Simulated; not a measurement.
# WI, r2SCAN: a self-consistent calculation at fixed positions

Program: an electronic-structure code (development build), plane waves with its own PAW datasets. The cell is a known structure type with other elements put in, at an estimated volume. It was generated, and needn't be a real material.

## Input

Lengths are in Å, energies in eV and positions fractional. Keys for the starting density, mixing and convergence are left out.

```yaml
crystal:
  lattice:
    - [0.0, 3.17940019, 3.17940019]
    - [3.17940019, 0.0, 3.17940019]
    - [3.17940019, 3.17940019, 0.0]
  atoms:
    - { symbol: W, position: [0.0, 0.0, 0.0] }
    - { symbol: I, position: [0.25, 0.25, 0.25] }
kpoints:
  mp_grid: { grid: [5, 5, 5], shift: [0.0, 0.0, 0.0] }
magnetization:
  spin_polarized: false
scf:
  occupations: { method: fermi_dirac }
  lower_state_search: "off"
hamiltonian:
  pseudopotentials: { kind: paw }
  xc: r2scan
basis:
  ecutwfc: 500
```

## Result

- Free energy: -17920.6701 eV per cell, -8960.3351 eV per atom (its zero depends on the PAW datasets)
- Energy extrapolated to zero smearing: -17920.6208 eV per cell
- Valence electrons: 31
- k-points at the start of the run: 10
- Spin: not polarised

Electrons near each atom are the smooth valence density's integral over a sphere (radii in Å: W 1.40, I 1.40). The spheres may overlap, only waves up to 11 Å⁻¹ are summed, and the values aren't ionic charges.

| Atom | Electrons |
|---|---|
| W 1 | 12.25 |
| I 2 | 15.17 |

Long-wave Fourier components of the smooth valence density, as its integral over the cell times exp(-iG·r), in electrons:

| h k l | d, Å | Re | Im |
|---|---|---|---|
| 0 0 1 | 3.671 | 8.90 | -11.7 |
| 0 1 0 | 3.671 | 8.90 | -11.7 |
| 1 0 0 | 3.671 | 8.90 | -11.7 |
| 1 1 1 | 3.671 | 8.90 | 11.7 |
| 0 1 1 | 3.179 | -2.65 | 0.00 |
| 1 0 1 | 3.179 | -2.65 | 0.00 |
| 1 1 0 | 3.179 | -2.65 | 0.00 |
| 1 2 1 | 2.248 | 12.4 | 0.00 |
| 2 1 1 | 2.248 | 12.4 | 0.00 |
| 0 1 -1 | 2.248 | 12.4 | 0.00 |
| 1 0 -1 | 2.248 | 12.4 | 0.00 |
| 1 1 2 | 2.248 | 12.4 | 0.00 |
| 1 -1 0 | 2.248 | 12.4 | 0.00 |
| 0 1 2 | 1.917 | 3.65 | 6.03 |

This state isn't known to be the ground state.
